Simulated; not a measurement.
# H2O2FeC2, PBE: a self-consistent calculation at fixed positions

Program: an electronic-structure code (development build), plane waves with its own PAW datasets. The cell is a known structure type with other elements put in, at an estimated volume. It was generated, and needn't be a real material.

## Input

Lengths are in Å, energies in eV and positions fractional. Keys for the starting density, mixing and convergence are left out.

```yaml
crystal:
  lattice:
    - [2.6725, 0.0, 0.0]
    - [-1.336245, 2.314452, 0.0]
    - [0.0, 0.0, 28.102883]
  atoms:
    - { symbol: H, position: [0.66667, 0.33333, 0.38552] }
    - { symbol: O, position: [0.66667, 0.33333, 0.41882] }
    - { symbol: Fe, position: [0.0, 0.0, 0.45953] }
    - { symbol: O, position: [0.33333, 0.66667, 0.49966] }
    - { symbol: H, position: [0.33333, 0.66667, 0.53303] }
    - { symbol: C, position: [0.0, 0.0, 0.61502] }
    - { symbol: C, position: [0.66667, 0.33333, 0.61502] }
kpoints:
  mp_grid: { grid: [8, 8, 1], shift: [0.0, 0.0, 0.5] }
magnetization:
  spin_polarized: false
scf:
  occupations: { method: fermi_dirac }
  lower_state_search: "off"
hamiltonian:
  pseudopotentials: { kind: paw }
  xc: pbe
basis:
  ecutwfc: 420
```

## Result

- Free energy: -6146.2485 eV per cell, -878.0355 eV per atom (its zero depends on the PAW datasets)
- Energy extrapolated to zero smearing: -6146.2055 eV per cell
- Valence electrons: 38
- k-points at the start of the run: 10
- Spin: not polarised

Electrons near each atom are the smooth valence density's integral over a sphere (radii in Å: H 0.66, O 0.95, Fe 1.40, C 1.06). The spheres may overlap, only waves up to 11 Å⁻¹ are summed, and the values aren't ionic charges.

| Atom | Electrons |
|---|---|
| H 1 | 1.13 |
| O 2 | 5.99 |
| Fe 3 | 17.23 |
| O 4 | 5.99 |
| H 5 | 1.12 |
| C 6 | 4.22 |
| C 7 | 4.22 |

Long-wave Fourier components of the smooth valence density, as its integral over the cell times exp(-iG·r), in electrons:

| h k l | d, Å | Re | Im |
|---|---|---|---|
| 0 0 1 | 28.103 | -34.3 | -2.12 |
| 0 0 2 | 14.051 | 24.7 | 5.55 |
| 0 0 3 | 9.368 | -13.2 | -10.5 |
| 0 0 4 | 7.026 | 3.76 | 15.6 |
| 0 0 5 | 5.621 | 1.16 | -18.9 |
| 0 0 6 | 4.684 | -1.76 | 18.7 |
| 0 0 7 | 4.015 | 0.06 | -14.8 |
| 0 0 8 | 3.513 | 1.50 | 8.80 |
| 0 0 9 | 3.123 | -1.37 | -2.87 |
| 0 0 10 | 2.810 | -0.53 | -1.09 |
| 0 0 11 | 2.555 | 3.17 | 2.43 |
| 0 0 12 | 2.342 | -5.24 | -1.76 |
| 0 1 0 | 2.314 | 6.43 | -1.42 |
| 1 0 0 | 2.314 | 6.43 | 1.42 |

This state isn't known to be the ground state.
